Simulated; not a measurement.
# GeSeO6Li6N, PBEsol: a self-consistent calculation at fixed positions

Program: an electronic-structure code (development build), plane waves with its own PAW datasets. The cell is a crystal's, with a point defect. It was generated, and needn't be a real material.

## Input

Lengths are in Å, energies in eV and positions fractional. Keys for the starting density, mixing and convergence are left out.

```yaml
crystal:
  lattice:
    - [4.037356, 2.341973, 2.353634]
    - [-4.010194, 2.280075, 2.368475]
    - [-0.040024, -4.564997, 2.304046]
  atoms:
    - { symbol: Ge, position: [0.008751, 0.011671, 0.00747] }
    - { symbol: Se, position: [0.528079, 0.481133, 0.488771] }
    - { symbol: O, position: [0.281442, 0.893952, 0.28516] }
    - { symbol: O, position: [0.270008, 0.288503, 0.919228] }
    - { symbol: O, position: [0.894661, 0.270578, 0.294435] }
    - { symbol: O, position: [0.730725, 0.077519, 0.723285] }
    - { symbol: O, position: [0.078942, 0.734041, 0.75276] }
    - { symbol: O, position: [0.709659, 0.726506, 0.066866] }
    - { symbol: Li, position: [0.669926, 0.35131, 0.994947] }
    - { symbol: Li, position: [0.018712, 0.640075, 0.3455] }
    - { symbol: Li, position: [0.340786, 0.017911, 0.698996] }
    - { symbol: Li, position: [0.357577, 0.628798, 0.966401] }
    - { symbol: Li, position: [0.974026, 0.325971, 0.61744] }
    - { symbol: Li, position: [0.651223, 0.011578, 0.357659] }
    - { symbol: "N", position: [0.160625, 0.341355, 0.175455] }
kpoints:
  mp_grid: { grid: [4, 4, 4], shift: [0.5, 0.0, 0.0] }
magnetization:
  spin_polarized: false
scf:
  occupations: { method: fermi_dirac, width: 0.0749 }
  lower_state_search: "off"
hamiltonian:
  pseudopotentials: { kind: paw }
  xc: pbesol
basis:
  ecutwfc: 420
```

## Result

- Free energy: -14637.6771 eV per cell, -975.8451 eV per atom (its zero depends on the PAW datasets)
- Energy extrapolated to zero smearing: -14637.6314 eV per cell
- Valence electrons: 89
- k-points at the start of the run: 32
- Spin: not polarised

Electrons near each atom are the smooth valence density's integral over a sphere (radii in Å: Ge 1.40, Se 1.40, O 0.95, Li 1.40, N 1.02). The spheres may overlap, only waves up to 11 Å⁻¹ are summed, and the values aren't ionic charges.

| Atom | Electrons |
|---|---|
| Ge 1 | 14.44 |
| Se 2 | 14.70 |
| O 3 | 5.61 |
| O 4 | 5.81 |
| O 5 | 5.77 |
| O 6 | 5.68 |
| O 7 | 5.67 |
| O 8 | 5.63 |
| Li 9 | 4.18 |
| Li 10 | 4.37 |
| Li 11 | 4.20 |
| Li 12 | 5.08 |
| Li 13 | 5.12 |
| Li 14 | 4.73 |
| N 15 | 5.16 |

Long-wave Fourier components of the smooth valence density, as its integral over the cell times exp(-iG·r), in electrons:

| h k l | d, Å | Re | Im |
|---|---|---|---|
| 1 0 0 | 4.968 | 5.32 | -0.82 |
| 0 1 0 | 4.951 | 0.85 | -5.66 |
| 0 0 1 | 4.874 | 5.65 | -3.93 |
| 1 -1 0 | 4.023 | 14.7 | 1.54 |
| 1 0 -1 | 4.009 | 17.4 | -4.18 |
| 0 1 -1 | 3.956 | 16.1 | -1.79 |
| 1 1 0 | 3.149 | 16.8 | -1.60 |
| 0 1 1 | 3.133 | 13.6 | 3.90 |
| 1 -1 -1 | 3.124 | 8.72 | 4.41 |
| 1 0 1 | 3.116 | 15.7 | -5.38 |
| 1 1 -1 | 3.108 | 6.76 | -0.92 |
| 1 -1 1 | 3.082 | 14.4 | 3.74 |
| 2 0 0 | 2.484 | 5.46 | -6.27 |
| 0 2 0 | 2.475 | 6.46 | 3.73 |

This state isn't known to be the ground state.
